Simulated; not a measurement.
# CaSn3, PBE: a self-consistent calculation at fixed positions

Program: an electronic-structure code (development build), plane waves with its own PAW datasets. The cell matches entry 5910066 of the Crystallography Open Database, at 0.980 times its volume per atom.

## Input

Lengths are in Å, energies in eV and positions fractional. Keys for the starting density, mixing and convergence are left out.

```yaml
crystal:
  lattice:
    - [4.700107, 0.0, 0.0]
    - [0.0, 4.700107, 0.0]
    - [0.0, 0.0, 4.700107]
  atoms:
    - { symbol: Ca, position: [0.0, 0.0, 0.0] }
    - { symbol: Sn, position: [0.0, 0.5, 0.5] }
    - { symbol: Sn, position: [0.5, 0.0, 0.5] }
    - { symbol: Sn, position: [0.5, 0.5, 0.0] }
kpoints:
  mp_grid: { grid: [4, 4, 4], shift: [0.0, 0.0, 0.0] }
magnetization:
  spin_polarized: false
scf:
  occupations: { method: fermi_dirac }
  lower_state_search: "off"
hamiltonian:
  pseudopotentials: { kind: paw }
  xc: pbe
basis:
  ecutwfc: 420
```

## Result

- Free energy: -19890.9322 eV per cell, -4972.7331 eV per atom (its zero depends on the PAW datasets)
- Energy extrapolated to zero smearing: -19890.8857 eV per cell
- Valence electrons: 52
- k-points at the start of the run: 10
- Spin: not polarised

Electrons near each atom are the smooth valence density's integral over a sphere (radii in Å: Ca 1.40, Sn 1.40). The spheres may overlap, only waves up to 11 Å⁻¹ are summed, and the values aren't ionic charges.

| Atom | Electrons |
|---|---|
| Ca 1 | 8.51 |
| Sn 2 | 12.19 |
| Sn 3 | 12.19 |
| Sn 4 | 12.19 |

Long-wave Fourier components of the smooth valence density, as its integral over the cell times exp(-iG·r), in electrons:

| h k l | d, Å | Re | Im |
|---|---|---|---|
| 0 0 1 | 4.700 | -3.38 | 0.00 |
| 0 1 0 | 4.700 | -3.38 | 0.00 |
| 1 0 0 | 4.700 | -3.38 | 0.00 |
| 0 1 1 | 3.324 | -2.82 | 0.00 |
| 0 1 -1 | 3.324 | -2.82 | 0.00 |
| 1 0 1 | 3.324 | -2.82 | 0.00 |
| 1 0 -1 | 3.324 | -2.82 | 0.00 |
| 1 1 0 | 3.324 | -2.82 | 0.00 |
| 1 -1 0 | 3.324 | -2.82 | 0.00 |
| 1 1 1 | 2.714 | 27.3 | 0.00 |
| 1 1 -1 | 2.714 | 27.3 | 0.00 |
| 1 -1 1 | 2.714 | 27.3 | 0.00 |
| 1 -1 -1 | 2.714 | 27.3 | 0.00 |
| 0 0 2 | 2.350 | 23.5 | 0.00 |

This state isn't known to be the ground state.
